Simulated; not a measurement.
# Pb4As4Sc2, PBEsol with spin-orbit coupling: a self-consistent calculation at fixed positions

Program: an electronic-structure code (development build), plane waves with its own PAW datasets. The cell is a known structure type with other elements put in, at an estimated volume. It was generated, and needn't be a real material.

## Input

Lengths are in Å, energies in eV and positions fractional. Keys for the starting density, mixing and convergence are left out.

```yaml
crystal:
  lattice:
    - [4.204986, 0.0, 0.0]
    - [-2.102493, 3.641628, 0.0]
    - [0.0, 0.0, 17.968656]
  atoms:
    - { symbol: Pb, position: [0.33333, 0.66667, 0.17198] }
    - { symbol: Pb, position: [0.66667, 0.33333, 0.67198] }
    - { symbol: Pb, position: [0.33333, 0.66667, 0.32802] }
    - { symbol: Pb, position: [0.66667, 0.33333, 0.82802] }
    - { symbol: As, position: [0.33333, 0.66667, 0.60362] }
    - { symbol: As, position: [0.66667, 0.33333, 0.10362] }
    - { symbol: As, position: [0.33333, 0.66667, 0.89638] }
    - { symbol: As, position: [0.66667, 0.33333, 0.39638] }
    - { symbol: Sc, position: [0.0, 0.0, 0.0] }
    - { symbol: Sc, position: [0.0, 0.0, 0.5] }
kpoints:
  mp_grid: { grid: [5, 5, 1], shift: [0.0, 0.0, 0.0] }
magnetization:
  noncollinear: true
  spin_orbit: true
scf:
  occupations: { method: cold, width: 0.0206 }
hamiltonian:
  pseudopotentials: { kind: paw_fr }
  xc: pbesol
basis:
  ecutwfc: 420
```

## Result

- Free energy: -70646.7501 eV per cell, -7064.6750 eV per atom (its zero depends on the PAW datasets)
- Energy extrapolated to zero smearing: -70646.7504 eV per cell
- Valence electrons: 138
- k-points at the start of the run: 5
- Spin: spinor wavefunctions, with every site's spin moment under 0.01 μB

Electrons near each atom are the smooth valence density's integral over a sphere (radii in Å: Pb 1.40, As 1.40, Sc 1.40). The spheres may overlap, only waves up to 11 Å⁻¹ are summed, and the values aren't ionic charges.

| Atom | Electrons |
|---|---|
| Pb 1 | 12.18 |
| Pb 2 | 12.18 |
| Pb 3 | 12.18 |
| Pb 4 | 12.18 |
| As 5 | 14.11 |
| As 6 | 14.11 |
| As 7 | 14.11 |
| As 8 | 14.11 |
| Sc 9 | 9.26 |
| Sc 10 | 9.26 |

Long-wave Fourier components of the smooth valence density, as its integral over the cell times exp(-iG·r), in electrons:

| h k l | d, Å | Re | Im |
|---|---|---|---|
| 0 0 2 | 8.984 | 6.74 | 0.00 |
| 0 0 4 | 4.492 | -41.8 | 0.00 |
| 0 1 0 | 3.642 | -26.0 | 0.00 |
| 1 0 0 | 3.642 | -26.0 | 0.00 |
| 1 -1 0 | 3.642 | -26.0 | 0.00 |
| 0 1 1 | 3.569 | 3.41 | 0.00 |
| 0 1 -1 | 3.569 | -3.41 | 0.00 |
| 1 0 1 | 3.569 | -3.41 | 0.00 |
| 1 0 -1 | 3.569 | 3.41 | 0.00 |
| 1 -1 1 | 3.569 | 3.41 | 0.00 |
| 1 -1 -1 | 3.569 | -3.41 | 0.00 |
| 1 0 2 | 3.375 | 17.3 | 0.00 |
| 1 0 -2 | 3.375 | 17.3 | 0.00 |
| 1 -1 2 | 3.375 | 17.3 | 0.00 |

This state isn't known to be the ground state.
